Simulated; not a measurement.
# MgF4, a composed functional: a self-consistent calculation at fixed positions

Program: an electronic-structure code (development build), plane waves with its own PAW datasets. The cell is a known structure type with other elements put in, at an estimated volume. It was generated, and needn't be a real material.

## Input

Lengths are in Å, energies in eV and positions fractional. Keys for the starting density, mixing and convergence are left out.

```yaml
crystal:
  lattice:
    - [0.0, 3.815468, 0.0]
    - [3.815468, 0.0, 0.0]
    - [1.907734, 1.907734, -3.735391]
  atoms:
    - { symbol: Mg, position: [0.0, 0.0, 0.0] }
    - { symbol: F, position: [0.237, 0.237, 0.526] }
    - { symbol: F, position: [0.763, 0.763, 0.474] }
    - { symbol: F, position: [0.5, 0.0, 0.0] }
    - { symbol: F, position: [0.0, 0.5, 0.0] }
kpoints:
  mp_grid: { grid: [5, 5, 5], shift: [0.0, 0.0, 0.5] }
magnetization:
  spin_polarized: false
scf:
  occupations: { method: fermi_dirac }
  lower_state_search: "off"
hamiltonian:
  pseudopotentials: { kind: paw }
  xc:
    exchange: { pbe: { weight: 1.0, kappa: 0.893, mu: 0.171 } }
    correlation: pbesol
basis:
  ecutwfc: 420
```

## Result

- Free energy: -5138.3324 eV per cell, -1027.6665 eV per atom (its zero depends on the PAW datasets)
- Energy extrapolated to zero smearing: -5138.1761 eV per cell
- Valence electrons: 38
- k-points at the start of the run: 18
- Spin: not polarised

Electrons near each atom are the smooth valence density's integral over a sphere (radii in Å: Mg 1.40, F 0.96). The spheres may overlap, only waves up to 11 Å⁻¹ are summed, and the values aren't ionic charges.

| Atom | Electrons |
|---|---|
| Mg 1 | 11.26 |
| F 2 | 6.51 |
| F 3 | 6.51 |
| F 4 | 6.60 |
| F 5 | 6.60 |

Long-wave Fourier components of the smooth valence density, as its integral over the cell times exp(-iG·r), in electrons:

| h k l | d, Å | Re | Im |
|---|---|---|---|
| 0 0 1 | 3.735 | 7.94 | 0.00 |
| 0 1 0 | 3.398 | 8.39 | 0.00 |
| 0 1 1 | 3.398 | 8.39 | 0.00 |
| 1 0 0 | 3.398 | 8.39 | 0.00 |
| 1 0 1 | 3.398 | 8.39 | 0.00 |
| 1 1 1 | 2.698 | 6.76 | 0.00 |
| 1 -1 0 | 2.698 | 6.76 | 0.00 |
| 1 1 0 | 2.187 | -11.0 | 0.00 |
| 1 1 2 | 2.187 | -11.0 | 0.00 |
| 1 -1 1 | 2.187 | -11.0 | 0.00 |
| 1 -1 -1 | 2.187 | -11.0 | 0.00 |
| 0 1 2 | 2.085 | 3.91 | 0.00 |
| 0 1 -1 | 2.085 | 3.91 | 0.00 |
| 1 0 2 | 2.085 | 3.91 | 0.00 |

This state isn't known to be the ground state.
